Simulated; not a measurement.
# Mo2Ge2Tb2, PBE: a self-consistent calculation at fixed positions

Program: an electronic-structure code (development build), plane waves with its own PAW datasets. The cell is disordered. It was generated, and needn't be a real material.

## Input

Lengths are in Å, energies in eV and positions fractional. Keys for the starting density, mixing and convergence are left out.

```yaml
crystal:
  lattice:
    - [5.791241, 0.098695, -0.710045]
    - [-0.993207, 5.24906, -0.793335]
    - [0.660281, 0.526742, 4.076626]
  atoms:
    - { symbol: Mo, position: [0.871383, 0.925502, 0.158818] }
    - { symbol: Mo, position: [0.623945, 0.350428, 0.127736] }
    - { symbol: Ge, position: [0.424602, 0.824583, 0.176059] }
    - { symbol: Ge, position: [0.618205, 0.83328, 0.66663] }
    - { symbol: Tb, position: [0.255795, 0.103183, 0.692734] }
    - { symbol: Tb, position: [0.971397, 0.54957, 0.618056] }
kpoints:
  mp_grid: { grid: [3, 4, 4], shift: [0.0, 0.0, 0.5] }
magnetization:
  spin_polarized: false
scf:
  occupations: { method: fermi_dirac, width: 0.0127 }
  lower_state_search: "off"
hamiltonian:
  pseudopotentials: { kind: paw }
  xc: pbe
basis:
  ecutwfc: 420
```

## Result

- Free energy: -38375.4630 eV per cell, -6395.9105 eV per atom (its zero depends on the PAW datasets)
- Energy extrapolated to zero smearing: -38375.4482 eV per cell
- Valence electrons: 94
- k-points at the start of the run: 24
- Spin: not polarised

Electrons near each atom are the smooth valence density's integral over a sphere (radii in Å: Mo 1.40, Ge 1.40, Tb 1.40). The spheres may overlap, only waves up to 11 Å⁻¹ are summed, and the values aren't ionic charges.

| Atom | Electrons |
|---|---|
| Mo 1 | 12.70 |
| Mo 2 | 12.39 |
| Ge 3 | 13.28 |
| Ge 4 | 13.38 |
| Tb 5 | 17.11 |
| Tb 6 | 17.05 |

Long-wave Fourier components of the smooth valence density, as its integral over the cell times exp(-iG·r), in electrons:

| h k l | d, Å | Re | Im |
|---|---|---|---|
| 1 0 0 | 5.768 | -5.08 | 6.25 |
| 0 1 0 | 5.336 | 12.7 | 12.7 |
| 1 -1 0 | 4.239 | -3.07 | -7.67 |
| 0 0 1 | 4.156 | -3.65 | 6.92 |
| 1 1 0 | 3.659 | -20.1 | -12.2 |
| 1 0 1 | 3.426 | -0.64 | 13.9 |
| 0 1 -1 | 3.352 | 2.20 | -2.12 |
| 1 0 -1 | 3.320 | -19.6 | -4.19 |
| 0 1 1 | 3.210 | 8.40 | -4.22 |
| 1 -1 1 | 3.061 | 10.3 | 4.25 |
| 2 0 0 | 2.884 | 5.26 | 3.31 |
| 1 -1 -1 | 2.882 | -2.54 | -1.52 |
| 1 1 -1 | 2.759 | 13.1 | 31.6 |
| 1 1 1 | 2.733 | 27.9 | -24.1 |

This state isn't known to be the ground state.
